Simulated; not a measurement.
# Mn2V2As2, PBEsol: a self-consistent calculation at fixed positions

Program: an electronic-structure code (development build), plane waves with its own PAW datasets. The cell is disordered. It was generated, and needn't be a real material.

## Input

Lengths are in Å, energies in eV and positions fractional. Keys for the starting density, mixing and convergence are left out.

```yaml
crystal:
  lattice:
    - [4.146591, 0.298181, 0.299955]
    - [0.407806, 4.433501, -0.178967]
    - [-1.039241, 0.592895, 5.085247]
  atoms:
    - { symbol: Mn, position: [0.128649, 0.754947, 0.42925] }
    - { symbol: Mn, position: [0.646123, 0.09685, 0.936268] }
    - { symbol: V, position: [0.076143, 0.248094, 0.659666] }
    - { symbol: V, position: [0.614002, 0.590023, 0.181583] }
    - { symbol: As, position: [0.574296, 0.087449, 0.440013] }
    - { symbol: As, position: [0.153374, 0.299112, 0.131125] }
kpoints:
  mp_grid: { grid: [5, 4, 4], shift: [0.0, 0.0, 0.5] }
magnetization:
  spin_polarized: false
scf:
  occupations: { method: fermi_dirac }
  lower_state_search: "off"
hamiltonian:
  pseudopotentials: { kind: paw }
  xc: pbesol
basis:
  ecutwfc: 420
```

## Result

- Free energy: -23131.1524 eV per cell, -3855.1921 eV per atom (its zero depends on the PAW datasets)
- Energy extrapolated to zero smearing: -23131.0251 eV per cell
- Valence electrons: 86
- k-points at the start of the run: 40
- Spin: not polarised

Electrons near each atom are the smooth valence density's integral over a sphere (radii in Å: Mn 1.40, V 1.40, As 1.40). The spheres may overlap, only waves up to 11 Å⁻¹ are summed, and the values aren't ionic charges.

| Atom | Electrons |
|---|---|
| Mn 1 | 14.65 |
| Mn 2 | 14.70 |
| V 3 | 12.39 |
| V 4 | 12.39 |
| As 5 | 14.61 |
| As 6 | 14.62 |

Long-wave Fourier components of the smooth valence density, as its integral over the cell times exp(-iG·r), in electrons:

| h k l | d, Å | Re | Im |
|---|---|---|---|
| 0 0 1 | 5.171 | -4.31 | -15.3 |
| 0 1 0 | 4.386 | 8.67 | -17.3 |
| 1 0 0 | 4.080 | -1.45 | -1.53 |
| 0 1 1 | 3.478 | 3.90 | -1.31 |
| 1 0 -1 | 3.428 | -4.59 | 3.60 |
| 1 1 0 | 3.273 | -9.40 | 7.79 |
| 0 1 -1 | 3.226 | -15.1 | -19.8 |
| 1 0 1 | 3.017 | -9.31 | 14.5 |
| 1 1 -1 | 2.827 | -4.79 | -5.84 |
| 1 -1 0 | 2.765 | -8.56 | 8.31 |
| 1 1 1 | 2.708 | -6.60 | -5.28 |
| 1 -1 -1 | 2.590 | 16.4 | 15.2 |
| 0 0 2 | 2.586 | 10.4 | -1.04 |
| 1 0 -2 | 2.325 | 4.03 | 12.9 |

This state isn't known to be the ground state.
